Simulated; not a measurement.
# Sn2As2V2, PBE: a self-consistent calculation at fixed positions

Program: an electronic-structure code (development build), plane waves with its own PAW datasets. The cell is a known structure type with other elements put in, then strained and with its atoms displaced. It was generated, and needn't be a real material.

## Input

Lengths are in Å, energies in eV and positions fractional. Keys for the starting density, mixing and convergence are left out.

```yaml
crystal:
  lattice:
    - [3.630688, 0.006198, 0.085321]
    - [0.006198, 3.549201, 0.112063]
    - [0.191587, 0.251636, 8.5696]
  atoms:
    - { symbol: Sn, position: [0.038784, 0.043441, 0.985514] }
    - { symbol: Sn, position: [0.547998, 0.50096, 0.026944] }
    - { symbol: As, position: [0.486393, 0.98651, 0.641245] }
    - { symbol: As, position: [0.087167, 0.501644, 0.409797] }
    - { symbol: V, position: [0.491507, 0.913444, 0.265893] }
    - { symbol: V, position: [0.172671, 0.479104, 0.727313] }
kpoints:
  mp_grid: { grid: [5, 5, 2], shift: [0.0, 0.5, 0.0] }
magnetization:
  spin_polarized: false
scf:
  occupations: { method: fermi_dirac }
  lower_state_search: "off"
hamiltonian:
  pseudopotentials: { kind: paw }
  xc: pbe
basis:
  ecutwfc: 420
```

## Result

- Free energy: -27581.1971 eV per cell, -4596.8662 eV per atom (its zero depends on the PAW datasets)
- Energy extrapolated to zero smearing: -27581.1142 eV per cell
- Valence electrons: 84
- k-points at the start of the run: 26
- Spin: not polarised

Electrons near each atom are the smooth valence density's integral over a sphere (radii in Å: Sn 1.40, As 1.40, V 1.40). The spheres may overlap, only waves up to 11 Å⁻¹ are summed, and the values aren't ionic charges.

| Atom | Electrons |
|---|---|
| Sn 1 | 12.85 |
| Sn 2 | 12.89 |
| As 3 | 14.33 |
| As 4 | 14.02 |
| V 5 | 12.11 |
| V 6 | 12.51 |

Long-wave Fourier components of the smooth valence density, as its integral over the cell times exp(-iG·r), in electrons:

| h k l | d, Å | Re | Im |
|---|---|---|---|
| 0 0 1 | 8.551 | 1.72 | 2.31 |
| 0 0 2 | 4.275 | 2.86 | -3.33 |
| 1 0 0 | 3.628 | -6.52 | -15.2 |
| 0 1 0 | 3.544 | -1.70 | 2.21 |
| 1 0 1 | 3.396 | 5.35 | 9.03 |
| 0 1 1 | 3.347 | 8.02 | -3.38 |
| 1 0 -1 | 3.286 | -6.17 | 4.95 |
| 0 1 -1 | 3.206 | -2.75 | -3.20 |
| 0 0 3 | 2.850 | 29.8 | -6.48 |
| 1 0 2 | 2.831 | 13.1 | 23.9 |
| 0 1 2 | 2.814 | -5.07 | -15.8 |
| 1 0 -2 | 2.706 | 6.94 | -12.0 |
| 0 1 -2 | 2.651 | -4.86 | 5.35 |
| 1 1 0 | 2.537 | -13.7 | -0.57 |

This state isn't known to be the ground state.
